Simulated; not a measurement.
# Cl8Pa2, r2SCAN: a self-consistent calculation at fixed positions

Program: an electronic-structure code (development build), plane waves with its own PAW datasets. The cell matches entry 4031206 of the Crystallography Open Database, at 1.014 times its volume per atom.

## Input

Lengths are in Å, energies in eV and positions fractional. Keys for the starting density, mixing and convergence are left out.

```yaml
crystal:
  lattice:
    - [-4.208396, 4.208396, 3.758268]
    - [4.208396, -4.208396, 3.758268]
    - [4.208396, 4.208396, -3.758268]
  atoms:
    - { symbol: Cl, position: [0.352, 0.795, 0.557] }
    - { symbol: Cl, position: [0.795, 0.738, 0.443] }
    - { symbol: Cl, position: [0.738, 0.795, 0.943] }
    - { symbol: Cl, position: [0.795, 0.352, 0.057] }
    - { symbol: Cl, position: [0.648, 0.205, 0.443] }
    - { symbol: Cl, position: [0.205, 0.648, 0.943] }
    - { symbol: Cl, position: [0.262, 0.205, 0.057] }
    - { symbol: Cl, position: [0.205, 0.262, 0.557] }
    - { symbol: Pa, position: [0.125, 0.875, 0.25] }
    - { symbol: Pa, position: [0.875, 0.125, 0.75] }
kpoints:
  mp_grid: { grid: [3, 3, 3], shift: [0.0, 0.0, 0.0] }
magnetization:
  spin_polarized: false
scf:
  occupations: { method: fermi_dirac }
  lower_state_search: "off"
hamiltonian:
  pseudopotentials: { kind: paw }
  xc: r2scan
basis:
  ecutwfc: 500
```

## Result

- Free energy: -36004.8437 eV per cell, -3600.4844 eV per atom (its zero depends on the PAW datasets)
- Energy extrapolated to zero smearing: -36004.6071 eV per cell
- Valence electrons: 82
- k-points at the start of the run: 6
- Spin: not polarised

Electrons near each atom are the smooth valence density's integral over a sphere (radii in Å: Cl 1.28, Pa 1.40). The spheres may overlap, only waves up to 11 Å⁻¹ are summed, and the values aren't ionic charges.

| Atom | Electrons |
|---|---|
| Cl 1 | 6.26 |
| Cl 2 | 6.26 |
| Cl 3 | 6.26 |
| Cl 4 | 6.26 |
| Cl 5 | 6.26 |
| Cl 6 | 6.26 |
| Cl 7 | 6.26 |
| Cl 8 | 6.26 |
| Pa 9 | 9.57 |
| Pa 10 | 9.57 |

Long-wave Fourier components of the smooth valence density, as its integral over the cell times exp(-iG·r), in electrons:

| h k l | d, Å | Re | Im |
|---|---|---|---|
| 0 1 0 | 5.606 | 11.6 | 0.00 |
| 0 1 -1 | 5.606 | -11.6 | 0.00 |
| 1 0 0 | 5.606 | 11.6 | 0.00 |
| 1 0 -1 | 5.606 | 11.6 | 0.00 |
| 1 -1 1 | 4.208 | -19.1 | 0.00 |
| 1 -1 -1 | 4.208 | 19.1 | 0.00 |
| 0 1 1 | 3.366 | -0.97 | 0.00 |
| 0 1 -2 | 3.366 | 0.97 | 0.00 |
| 1 0 1 | 3.366 | 0.97 | 0.00 |
| 1 0 -2 | 3.366 | 0.97 | 0.00 |
| 1 -2 0 | 3.366 | 0.97 | 0.00 |
| 1 -2 1 | 3.366 | 0.97 | 0.00 |
| 2 -1 0 | 3.366 | 0.97 | 0.00 |
| 2 -1 -1 | 3.366 | -0.97 | 0.00 |

This state isn't known to be the ground state.
